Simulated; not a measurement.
# O6Pb2Ge2, PBE: a self-consistent calculation at fixed positions

Program: an electronic-structure code (development build), plane waves with its own PAW datasets. The cell is a slab in vacuum. It was generated, and needn't be a real material.

## Input

Lengths are in Å, energies in eV and positions fractional. Keys for the starting density, mixing and convergence are left out.

```yaml
crystal:
  lattice:
    - [5.768955, 0.0, 0.0]
    - [-2.118487, -4.610098, 0.0]
    - [0.0, 0.0, 20.68908119]
  atoms:
    - { symbol: O, position: [0.501549, 0.282052, 0.56712743] }
    - { symbol: O, position: [0.611405, 0.73284, 0.48808041] }
    - { symbol: O, position: [0.640863, 0.244451, 0.44272884] }
    - { symbol: O, position: [0.082348, 0.28897, 0.54351316] }
    - { symbol: O, position: [0.264101, 0.489659, 0.41084473] }
    - { symbol: O, position: [0.217486, 0.904099, 0.45483542] }
    - { symbol: Pb, position: [0.956617, 0.599514, 0.52506659] }
    - { symbol: Pb, position: [0.667985, 0.956827, 0.58915527] }
    - { symbol: Ge, position: [0.388339, 0.334874, 0.48273943] }
    - { symbol: Ge, position: [0.52384, 0.880634, 0.41666101] }
kpoints:
  mp_grid: { grid: [4, 4, 1], shift: [0.0, 0.0, 0.0] }
magnetization:
  spin_polarized: false
scf:
  occupations: { method: fermi_dirac }
  lower_state_search: "off"
hamiltonian:
  pseudopotentials: { kind: paw }
  xc: pbe
efield:
  axis: 3
  dipole_correction: true
  amplitude: -0.007
basis:
  ecutwfc: 420
```

## Result

- Free energy: -35800.8895 eV per cell, -3580.0890 eV per atom (its zero depends on the PAW datasets)
- Energy extrapolated to zero smearing: -35800.8168 eV per cell
- Valence electrons: 92
- k-points at the start of the run: 10
- Spin: not polarised

Electrons near each atom are the smooth valence density's integral over a sphere (radii in Å: O 0.95, Pb 1.40, Ge 1.40). The spheres may overlap, only waves up to 11 Å⁻¹ are summed, and the values aren't ionic charges.

| Atom | Electrons |
|---|---|
| O 1 | 5.60 |
| O 2 | 5.79 |
| O 3 | 5.75 |
| O 4 | 5.63 |
| O 5 | 5.57 |
| O 6 | 5.65 |
| Pb 7 | 12.13 |
| Pb 8 | 11.90 |
| Ge 9 | 13.91 |
| Ge 10 | 13.96 |

Long-wave Fourier components of the smooth valence density, as its integral over the cell times exp(-iG·r), in electrons:

| h k l | d, Å | Re | Im |
|---|---|---|---|
| 0 0 1 | 20.689 | -84.6 | -2.34 |
| 0 0 2 | 10.345 | 64.6 | 4.42 |
| 0 0 3 | 6.896 | -38.5 | -5.85 |
| 1 0 0 | 5.242 | -23.3 | 0.62 |
| 0 0 4 | 5.172 | 13.5 | 6.22 |
| 1 0 1 | 5.081 | 13.0 | 6.21 |
| 1 0 -1 | 5.081 | 27.7 | -5.81 |
| 1 0 2 | 4.676 | -0.21 | -13.5 |
| 1 0 -2 | 4.676 | -24.6 | 8.93 |
| 0 1 0 | 4.610 | 0.28 | -1.28 |
| 1 -1 0 | 4.523 | -4.13 | 7.57 |
| 0 1 1 | 4.500 | 4.49 | 3.07 |
| 0 1 -1 | 4.500 | -1.76 | 0.59 |
| 1 -1 1 | 4.418 | 4.09 | -2.52 |

This state isn't known to be the ground state.
